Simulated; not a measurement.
# K2Nb2O6, PBE: a self-consistent calculation at fixed positions

Program: an electronic-structure code (development build), plane waves with its own PAW datasets. The cell is strained, with displaced atoms. It was generated, and needn't be a real material.

## Input

Lengths are in Å, energies in eV and positions fractional. Keys for the starting density, mixing and convergence are left out.

```yaml
crystal:
  lattice:
    - [4.004332, 3.972306, 0.005869]
    - [-3.974639, 3.942185, -0.023513]
    - [0.007592, -0.008911, 4.025071]
  atoms:
    - { symbol: K, position: [0.963305, 0.07169, 0.927235] }
    - { symbol: K, position: [0.465098, 0.548691, 0.930211] }
    - { symbol: Nb, position: [0.430036, 0.028336, 0.371394] }
    - { symbol: Nb, position: [0.945767, 0.544508, 0.386615] }
    - { symbol: O, position: [0.683206, 0.288241, 0.380005] }
    - { symbol: O, position: [0.170385, 0.814832, 0.366475] }
    - { symbol: O, position: [0.42577, 0.068842, 0.907954] }
    - { symbol: O, position: [0.932572, 0.575498, 0.897638] }
    - { symbol: O, position: [0.164836, 0.30903, 0.432451] }
    - { symbol: O, position: [0.710959, 0.80689, 0.377754] }
kpoints:
  mp_grid: { grid: [3, 3, 5], shift: [0.5, 0.5, 0.5] }
magnetization:
  spin_polarized: false
scf:
  occupations: { method: fermi_dirac }
  lower_state_search: "off"
hamiltonian:
  pseudopotentials: { kind: paw }
  xc: pbe
basis:
  ecutwfc: 420
```

## Result

- Free energy: -15593.9515 eV per cell, -1559.3951 eV per atom (its zero depends on the PAW datasets)
- Energy extrapolated to zero smearing: -15593.9515 eV per cell
- Valence electrons: 80
- k-points at the start of the run: 23
- Spin: not polarised

Electrons near each atom are the smooth valence density's integral over a sphere (radii in Å: K 1.40, Nb 1.40, O 0.95). The spheres may overlap, only waves up to 11 Å⁻¹ are summed, and the values aren't ionic charges.

| Atom | Electrons |
|---|---|
| K 1 | 7.98 |
| K 2 | 7.95 |
| Nb 3 | 11.97 |
| Nb 4 | 12.21 |
| O 5 | 5.72 |
| O 6 | 5.82 |
| O 7 | 5.75 |
| O 8 | 5.74 |
| O 9 | 5.79 |
| O 10 | 5.74 |

Long-wave Fourier components of the smooth valence density, as the integral over the cell of the density times exp(-iG·r), in electrons:

| h k l | d, Å | Re | Im |
|---|---|---|---|
| 1 0 0 | 5.640 | 2.42 | -0.16 |
| 0 1 0 | 5.598 | 0.74 | -0.07 |
| 0 0 1 | 4.025 | -8.13 | -13.5 |
| 1 -1 0 | 3.989 | -9.76 | -11.1 |
| 1 1 0 | 3.957 | -14.5 | -3.37 |
| 0 1 -1 | 3.279 | -1.63 | 2.02 |
| 1 0 1 | 3.277 | -1.54 | 0.25 |
| 1 0 -1 | 3.275 | -2.96 | -0.01 |
| 0 1 1 | 3.257 | 2.10 | -1.80 |
| 1 -1 1 | 2.841 | 4.59 | 11.9 |
| 1 1 -1 | 2.828 | 11.1 | -6.53 |
| 1 -1 -1 | 2.825 | 13.9 | -4.23 |
| 2 0 0 | 2.820 | 11.6 | 6.76 |
| 1 1 1 | 2.816 | 11.1 | 5.68 |

This state isn't known to be the ground state.
